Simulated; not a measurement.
# Br4Bi2AgS2, r2SCAN: a self-consistent calculation at fixed positions

Program: an electronic-structure code (development build), plane waves with its own PAW datasets. The cell is a crystal's, with a point defect. It was generated, and needn't be a real material.

## Input

Lengths are in Å, energies in eV and positions fractional. Keys for the starting density, mixing and convergence are left out.

```yaml
crystal:
  lattice:
    - [3.996629, 0.010754, -0.011839]
    - [1.979748, -6.840656, -0.059567]
    - [0.026308, -0.069046, -8.715825]
  atoms:
    - { symbol: Br, position: [0.398222, 0.311746, 0.432324] }
    - { symbol: Br, position: [0.647354, 0.690734, 0.928209] }
    - { symbol: Br, position: [0.656932, 0.690767, 0.560061] }
    - { symbol: Br, position: [0.360894, 0.331001, 0.080582] }
    - { symbol: Bi, position: [0.285395, 0.433297, 0.747581] }
    - { symbol: Bi, position: [0.707908, 0.590657, 0.258914] }
    - { symbol: Ag, position: [0.023955, 0.990442, 0.501574] }
    - { symbol: S, position: [0.906146, 0.176728, 0.758897] }
    - { symbol: S, position: [0.095165, 0.830197, 0.26104] }
kpoints:
  mp_grid: { grid: [5, 3, 2], shift: [0.5, 0.5, 0.5] }
magnetization:
  spin_polarized: false
scf:
  occupations: { method: methfessel_paxton, width: 0.1615 }
  lower_state_search: "off"
hamiltonian:
  pseudopotentials: { kind: paw }
  xc: r2scan
total_charge: 1
basis:
  ecutwfc: 500
```

## Result

- Free energy: -45418.5126 eV per cell, -5046.5014 eV per atom (its zero depends on the PAW datasets)
- Energy extrapolated to zero smearing: -45418.5141 eV per cell
- Valence electrons: 88
- k-points at the start of the run: 15
- Spin: not polarised

Electrons near each atom are the smooth valence density's integral over a sphere (radii in Å: Br 1.40, Bi 1.40, Ag 1.40, S 1.32). The spheres may overlap, only waves up to 11 Å⁻¹ are summed, and the values aren't ionic charges.

| Atom | Electrons |
|---|---|
| Br 1 | 6.06 |
| Br 2 | 6.01 |
| Br 3 | 6.11 |
| Br 4 | 6.00 |
| Bi 5 | 12.57 |
| Bi 6 | 12.65 |
| Ag 7 | 17.87 |
| S 8 | 5.13 |
| S 9 | 5.28 |

Long-wave Fourier components of the smooth valence density, as its integral over the cell times exp(-iG·r), in electrons:

| h k l | d, Å | Re | Im |
|---|---|---|---|
| 0 0 1 | 8.715 | -19.2 | -0.40 |
| 0 1 0 | 6.845 | -9.77 | 2.98 |
| 0 1 1 | 5.425 | -5.07 | -1.82 |
| 0 1 -1 | 5.342 | -26.9 | -1.15 |
| 0 0 2 | 4.357 | -1.93 | 1.59 |
| 1 0 0 | 3.842 | 5.17 | -1.21 |
| 1 1 0 | 3.831 | 9.11 | -0.28 |
| 0 1 2 | 3.703 | 22.2 | 0.30 |
| 0 1 -2 | 3.650 | 25.0 | 0.57 |
| 1 1 1 | 3.520 | -22.6 | 1.50 |
| 1 0 1 | 3.517 | -3.85 | 2.43 |
| 1 0 -1 | 3.514 | -22.3 | 0.17 |
| 1 1 -1 | 3.494 | -4.96 | 0.75 |
| 0 2 0 | 3.423 | 10.2 | 1.02 |

This state isn't known to be the ground state.
